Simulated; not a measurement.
# S8Ce4Mn2, PBE: a self-consistent calculation at fixed positions

Program: an electronic-structure code (development build), plane waves with its own PAW datasets. The cell is a known structure type with other elements put in, at an estimated volume. It was generated, and needn't be a real material.

## Input

Lengths are in Å, energies in eV and positions fractional. Keys for the starting density, mixing and convergence are left out.

```yaml
crystal:
  lattice:
    - [0.0, 5.609464, 5.609464]
    - [5.609464, 0.0, 5.609464]
    - [5.609464, 5.609464, 0.0]
  atoms:
    - { symbol: S, position: [0.25737, 0.25737, 0.25737] }
    - { symbol: S, position: [0.27211, 0.74263, 0.74263] }
    - { symbol: S, position: [0.25737, 0.25737, 0.72789] }
    - { symbol: S, position: [0.74263, 0.27211, 0.74263] }
    - { symbol: S, position: [0.72789, 0.25737, 0.25737] }
    - { symbol: S, position: [0.74263, 0.74263, 0.74263] }
    - { symbol: S, position: [0.25737, 0.72789, 0.25737] }
    - { symbol: S, position: [0.74263, 0.74263, 0.27211] }
    - { symbol: Ce, position: [0.5, 0.5, 0.5] }
    - { symbol: Ce, position: [0.0, 0.5, 0.5] }
    - { symbol: Ce, position: [0.5, 0.5, 0.0] }
    - { symbol: Ce, position: [0.5, 0.0, 0.5] }
    - { symbol: Mn, position: [0.125, 0.125, 0.125] }
    - { symbol: Mn, position: [0.875, 0.875, 0.875] }
kpoints:
  mp_grid: { grid: [3, 3, 3], shift: [0.0, 0.0, 0.0] }
magnetization:
  spin_polarized: false
scf:
  occupations: { method: fermi_dirac }
  lower_state_search: "off"
hamiltonian:
  pseudopotentials: { kind: paw }
  xc: pbe
basis:
  ecutwfc: 420
```

## Result

- Free energy: -41331.4949 eV per cell, -2952.2496 eV per atom (its zero depends on the PAW datasets)
- Energy extrapolated to zero smearing: -41330.8176 eV per cell
- Valence electrons: 126
- k-points at the start of the run: 4
- Spin: not polarised

Electrons near each atom are the smooth valence density's integral over a sphere (radii in Å: S 1.32, Ce 1.40, Mn 1.40). The spheres may overlap, only waves up to 11 Å⁻¹ are summed, and the values aren't ionic charges.

| Atom | Electrons |
|---|---|
| S 1 | 5.42 |
| S 2 | 5.42 |
| S 3 | 5.42 |
| S 4 | 5.42 |
| S 5 | 5.42 |
| S 6 | 5.42 |
| S 7 | 5.42 |
| S 8 | 5.42 |
| Ce 9 | 9.42 |
| Ce 10 | 9.42 |
| Ce 11 | 9.42 |
| Ce 12 | 9.42 |
| Mn 13 | 13.94 |
| Mn 14 | 13.94 |

Long-wave Fourier components of the smooth valence density, as its integral over the cell times exp(-iG·r), in electrons:

| h k l | d, Å | Re | Im |
|---|---|---|---|
| 0 0 1 | 6.477 | -2.46 | 0.00 |
| 0 1 0 | 6.477 | -2.46 | 0.00 |
| 1 0 0 | 6.477 | -2.46 | 0.00 |
| 1 1 1 | 6.477 | 2.46 | 0.00 |
| 1 2 1 | 3.966 | -24.0 | 0.00 |
| 2 1 1 | 3.966 | -24.0 | 0.00 |
| 0 1 -1 | 3.966 | 24.0 | 0.00 |
| 1 0 -1 | 3.966 | 24.0 | 0.00 |
| 1 1 2 | 3.966 | -24.0 | 0.00 |
| 1 -1 0 | 3.966 | 24.0 | 0.00 |
| 0 1 2 | 3.383 | -25.9 | 0.00 |
| 0 2 1 | 3.383 | -25.9 | 0.00 |
| 1 0 2 | 3.383 | -25.9 | 0.00 |
| 1 1 -1 | 3.383 | 25.9 | 0.00 |

This state isn't known to be the ground state.
